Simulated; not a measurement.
# Zn2Br4, r2SCAN: a self-consistent calculation at fixed positions

Program: an electronic-structure code (development build), plane waves with its own PAW datasets. The cell is a crystal's, with a point defect. It was generated, and needn't be a real material.

## Input

Lengths are in Å, energies in eV and positions fractional. Keys for the starting density, mixing and convergence are left out.

```yaml
crystal:
  lattice:
    - [5.63131, 3.366243, -0.080239]
    - [-1.836073, 3.295177, -0.061703]
    - [-1.872217, 0.957381, 6.326414]
  atoms:
    - { symbol: Zn, position: [0.000352, 0.028394, 0.99969] }
    - { symbol: Br, position: [0.531355, 0.48965, 0.018904] }
    - { symbol: Zn, position: [0.119822, 0.660535, 0.748207] }
    - { symbol: Br, position: [0.651281, 0.099458, 0.744222] }
    - { symbol: Br, position: [0.362534, 0.892605, 0.256024] }
    - { symbol: Br, position: [0.878579, 0.417081, 0.2578] }
kpoints:
  mp_grid: { grid: [3, 5, 3], shift: [0.0, 0.5, 0.5] }
magnetization:
  spin_polarized: false
scf:
  occupations: { method: gaussian, width: 0.2846 }
  lower_state_search: "off"
hamiltonian:
  pseudopotentials: { kind: paw }
  xc: r2scan
basis:
  ecutwfc: 500
```

## Result

- Free energy: -17821.0530 eV per cell, -2970.1755 eV per atom (its zero depends on the PAW datasets)
- Energy extrapolated to zero smearing: -17820.9315 eV per cell
- Valence electrons: 52
- k-points at the start of the run: 23
- Spin: not polarised

Electrons near each atom are the smooth valence density's integral over a sphere (radii in Å: Zn 1.40, Br 1.40). The spheres may overlap, only waves up to 11 Å⁻¹ are summed, and the values aren't ionic charges.

| Atom | Electrons |
|---|---|
| Zn 1 | 11.01 |
| Br 2 | 6.08 |
| Zn 3 | 10.86 |
| Br 4 | 6.04 |
| Br 5 | 6.03 |
| Br 6 | 6.09 |

Long-wave Fourier components of the smooth valence density, as its integral over the cell times exp(-iG·r), in electrons:

| h k l | d, Å | Re | Im |
|---|---|---|---|
| 1 0 0 | 6.435 | 10.2 | -2.04 |
| 0 0 1 | 6.340 | 15.6 | 4.44 |
| 1 0 -1 | 5.026 | 2.81 | -3.98 |
| 1 0 1 | 4.136 | 8.16 | 5.37 |
| 0 1 0 | 3.645 | 3.13 | 4.13 |
| 0 1 1 | 3.581 | 0.22 | -2.88 |
| 1 1 0 | 3.284 | 12.5 | 3.47 |
| 2 0 0 | 3.218 | 10.7 | -6.58 |
| 1 -1 -1 | 3.172 | 12.1 | 6.27 |
| 0 0 2 | 3.170 | -6.40 | -0.34 |
| 2 0 -1 | 3.122 | -5.96 | -0.93 |
| 1 0 -2 | 3.089 | 0.60 | 3.28 |
| 1 1 1 | 3.088 | -5.91 | 0.47 |
| 1 -1 0 | 3.070 | -5.59 | -1.68 |

This state isn't known to be the ground state.
